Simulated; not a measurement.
# Yb2P2, PBE: a self-consistent calculation at fixed positions

Program: an electronic-structure code (development build), plane waves with its own PAW datasets. The cell is strained, with displaced atoms. It was generated, and needn't be a real material.

## Input

Lengths are in Å, energies in eV and positions fractional. Keys for the starting density, mixing and convergence are left out.

```yaml
crystal:
  lattice:
    - [-2.878347, -0.01679, 2.858379]
    - [2.84183, -0.020196, 2.821862]
    - [-0.003405, 5.685099, -0.036986]
  atoms:
    - { symbol: Yb, position: [0.012621, 0.996831, 0.484225] }
    - { symbol: Yb, position: [0.512899, 0.464018, 0.007245] }
    - { symbol: P, position: [0.990366, 0.971885, 0.991777] }
    - { symbol: P, position: [0.49729, 0.50044, 0.550943] }
kpoints:
  mp_grid: { grid: [5, 5, 3], shift: [0.5, 0.0, 0.0] }
magnetization:
  spin_polarized: false
scf:
  occupations: { method: fermi_dirac }
  lower_state_search: "off"
hamiltonian:
  pseudopotentials: { kind: paw }
  xc: pbe
basis:
  ecutwfc: 420
```

## Result

- Free energy: -29105.9903 eV per cell, -7276.4976 eV per atom (its zero depends on the PAW datasets)
- Energy extrapolated to zero smearing: -29105.8383 eV per cell
- Valence electrons: 58
- k-points at the start of the run: 38
- Spin: not polarised

Electrons near each atom are the smooth valence density's integral over a sphere (radii in Å: Yb 1.40, P 1.39). The spheres may overlap, only waves up to 11 Å⁻¹ are summed, and the values aren't ionic charges.

| Atom | Electrons |
|---|---|
| Yb 1 | 21.99 |
| Yb 2 | 22.04 |
| P 3 | 4.52 |
| P 4 | 4.53 |

Long-wave Fourier components of the smooth valence density, as its integral over the cell times exp(-iG·r), in electrons:

| h k l | d, Å | Re | Im |
|---|---|---|---|
| 0 0 1 | 5.685 | 0.28 | -1.60 |
| 1 0 0 | 4.056 | -0.01 | 0.17 |
| 0 1 0 | 4.005 | 0.43 | -3.34 |
| 1 0 -1 | 3.315 | -30.0 | 4.49 |
| 0 1 -1 | 3.289 | -29.5 | -2.28 |
| 1 0 1 | 3.289 | -30.0 | 1.42 |
| 0 1 1 | 3.258 | -29.8 | -5.35 |
| 1 -1 0 | 2.860 | 34.2 | -6.53 |
| 0 0 2 | 2.842 | 34.2 | 0.85 |
| 1 1 0 | 2.840 | 34.6 | 1.75 |
| 1 -1 1 | 2.556 | -0.86 | -4.83 |
| 1 1 -1 | 2.554 | -0.04 | 4.96 |
| 1 -1 -1 | 2.554 | -0.17 | -1.46 |
| 1 1 1 | 2.527 | -0.06 | 1.50 |

This state isn't known to be the ground state.
